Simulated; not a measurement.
# Cu12As4, PBE: a self-consistent calculation at fixed positions

Program: an electronic-structure code (development build), plane waves with its own PAW datasets. The cell is a slab in vacuum. It was generated, and needn't be a real material.

## Input

Lengths are in Å, energies in eV and positions fractional. Keys for the starting density, mixing and convergence are left out.

```yaml
crystal:
  lattice:
    - [5.84514, 0.0, 0.0]
    - [-0.034238, 4.123194, 0.0]
    - [0.0, 0.0, 20.077374]
  atoms:
    - { symbol: Cu, position: [0.481951, 0.22157, 0.048414] }
    - { symbol: Cu, position: [0.965071, 0.755817, 0.166082] }
    - { symbol: Cu, position: [0.522702, 0.345489, 0.256718] }
    - { symbol: Cu, position: [0.009119, 0.719036, 0.346622] }
    - { symbol: Cu, position: [0.002056, 0.210209, 0.056597] }
    - { symbol: Cu, position: [0.498148, 0.726394, 0.167396] }
    - { symbol: Cu, position: [0.98525, 0.221497, 0.257499] }
    - { symbol: Cu, position: [0.499308, 0.739406, 0.364544] }
    - { symbol: Cu, position: [0.225509, 0.681138, 0.05614] }
    - { symbol: Cu, position: [0.767407, 0.243055, 0.153361] }
    - { symbol: Cu, position: [0.226524, 0.76822, 0.260884] }
    - { symbol: Cu, position: [0.772639, 0.275475, 0.370166] }
    - { symbol: As, position: [0.740409, 0.748986, 0.061516] }
    - { symbol: As, position: [0.281454, 0.22275, 0.143867] }
    - { symbol: As, position: [0.764594, 0.770437, 0.258426] }
    - { symbol: As, position: [0.233299, 0.258044, 0.350615] }
kpoints:
  mp_grid: { grid: [3, 5, 1], shift: [0.0, 0.0, 0.0] }
magnetization:
  spin_polarized: false
scf:
  occupations: { method: fermi_dirac }
  lower_state_search: "off"
hamiltonian:
  pseudopotentials: { kind: paw }
  xc: pbe
basis:
  ecutwfc: 420
```

## Result

- Free energy: -98920.4856 eV per cell, -6182.5303 eV per atom (its zero depends on the PAW datasets)
- Energy extrapolated to zero smearing: -98920.4149 eV per cell
- Valence electrons: 288
- k-points at the start of the run: 8
- Spin: not polarised

Electrons near each atom are the smooth valence density's integral over a sphere (radii in Å: Cu 1.40, As 1.40). The spheres may overlap, only waves up to 11 Å⁻¹ are summed, and the values aren't ionic charges.

| Atom | Electrons |
|---|---|
| Cu 1 | 18.70 |
| Cu 2 | 19.04 |
| Cu 3 | 18.89 |
| Cu 4 | 19.05 |
| Cu 5 | 18.71 |
| Cu 6 | 18.97 |
| Cu 7 | 19.05 |
| Cu 8 | 18.46 |
| Cu 9 | 18.57 |
| Cu 10 | 18.86 |
| Cu 11 | 19.00 |
| Cu 12 | 18.45 |
| As 13 | 14.17 |
| As 14 | 14.29 |
| As 15 | 14.72 |
| As 16 | 14.25 |

Long-wave Fourier components of the smooth valence density, as its integral over the cell times exp(-iG·r), in electrons:

| h k l | d, Å | Re | Im |
|---|---|---|---|
| 0 0 1 | 20.077 | 57.2 | -211 |
| 0 0 2 | 10.039 | -58.5 | -32.8 |
| 0 0 3 | 6.692 | 37.7 | -31.7 |
| 1 0 0 | 5.845 | 8.67 | 4.79 |
| 1 0 1 | 5.612 | 6.39 | -14.1 |
| 1 0 -1 | 5.612 | -6.88 | 2.96 |
| 1 0 2 | 5.051 | -6.82 | -5.31 |
| 1 0 -2 | 5.051 | -7.44 | -8.63 |
| 0 0 4 | 5.019 | -24.1 | -54.3 |
| 1 0 3 | 4.402 | 6.84 | -9.87 |
| 1 0 -3 | 4.402 | 4.95 | -17.6 |
| 0 1 0 | 4.123 | -9.49 | 2.09 |
| 0 1 1 | 4.039 | 12.8 | 0.52 |
| 0 1 -1 | 4.039 | -1.80 | -15.9 |

This state isn't known to be the ground state.
